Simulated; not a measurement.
# Yb4Cd2In4, PBEsol: a self-consistent calculation at fixed positions

Program: an electronic-structure code (development build), plane waves with its own PAW datasets. The cell is a known structure type with other elements put in, at an estimated volume. It was generated, and needn't be a real material.

## Input

Lengths are in Å, energies in eV and positions fractional. Keys for the starting density, mixing and convergence are left out.

```yaml
crystal:
  lattice:
    - [4.523629, 0.0, 0.0]
    - [2.261814, -8.530288, 0.0]
    - [0.0, 0.0, -7.030705]
  atoms:
    - { symbol: Yb, position: [0.30247, 0.39506, 0.47018] }
    - { symbol: Yb, position: [0.69753, 0.60494, 0.97018] }
    - { symbol: Yb, position: [0.47879, 0.04242, 0.77876] }
    - { symbol: Yb, position: [0.52121, 0.95758, 0.27876] }
    - { symbol: Cd, position: [0.09896, 0.80208, 0.60448] }
    - { symbol: Cd, position: [0.90104, 0.19792, 0.10448] }
    - { symbol: In, position: [0.06721, 0.86558, 0.0] }
    - { symbol: In, position: [0.93279, 0.13442, 0.5] }
    - { symbol: In, position: [0.32152, 0.35696, 0.98907] }
    - { symbol: In, position: [0.67848, 0.64304, 0.48907] }
kpoints:
  mp_grid: { grid: [4, 2, 3], shift: [0.0, 0.5, 0.5] }
magnetization:
  spin_polarized: false
scf:
  occupations: { method: fermi_dirac }
  lower_state_search: "off"
hamiltonian:
  pseudopotentials: { kind: paw }
  xc: pbesol
basis:
  ecutwfc: 420
```

## Result

- Free energy: -93177.9102 eV per cell, -9317.7910 eV per atom (its zero depends on the PAW datasets)
- Energy extrapolated to zero smearing: -93177.6385 eV per cell
- Valence electrons: 188
- k-points at the start of the run: 8
- Spin: not polarised

Electrons near each atom are the smooth valence density's integral over a sphere (radii in Å: Yb 1.40, Cd 1.40, In 1.40). The spheres may overlap, only waves up to 11 Å⁻¹ are summed, and the values aren't ionic charges.

| Atom | Electrons |
|---|---|
| Yb 1 | 21.97 |
| Yb 2 | 21.97 |
| Yb 3 | 22.07 |
| Yb 4 | 22.07 |
| Cd 5 | 18.88 |
| Cd 6 | 18.88 |
| In 7 | 11.63 |
| In 8 | 11.63 |
| In 9 | 11.59 |
| In 10 | 11.59 |

Long-wave Fourier components of the smooth valence density, as its integral over the cell times exp(-iG·r), in electrons:

| h k l | d, Å | Re | Im |
|---|---|---|---|
| 0 1 0 | 8.530 | 21.0 | 0.00 |
| 0 1 1 | 5.425 | -12.9 | -3.76 |
| 0 1 -1 | 5.425 | 12.9 | -3.76 |
| 1 0 0 | 4.372 | -15.5 | 0.00 |
| 1 1 0 | 4.372 | -15.5 | 0.00 |
| 0 2 0 | 4.265 | 10.7 | 0.00 |
| 1 0 1 | 3.713 | 10.2 | 23.9 |
| 1 0 -1 | 3.713 | -10.2 | 23.9 |
| 1 1 1 | 3.713 | -10.2 | -23.9 |
| 1 1 -1 | 3.713 | 10.2 | -23.9 |
| 0 2 1 | 3.647 | 12.2 | -17.6 |
| 0 2 -1 | 3.647 | -12.2 | -17.6 |
| 1 2 0 | 3.540 | 10.1 | 0.00 |
| 1 -1 0 | 3.540 | 10.1 | 0.00 |

This state isn't known to be the ground state.
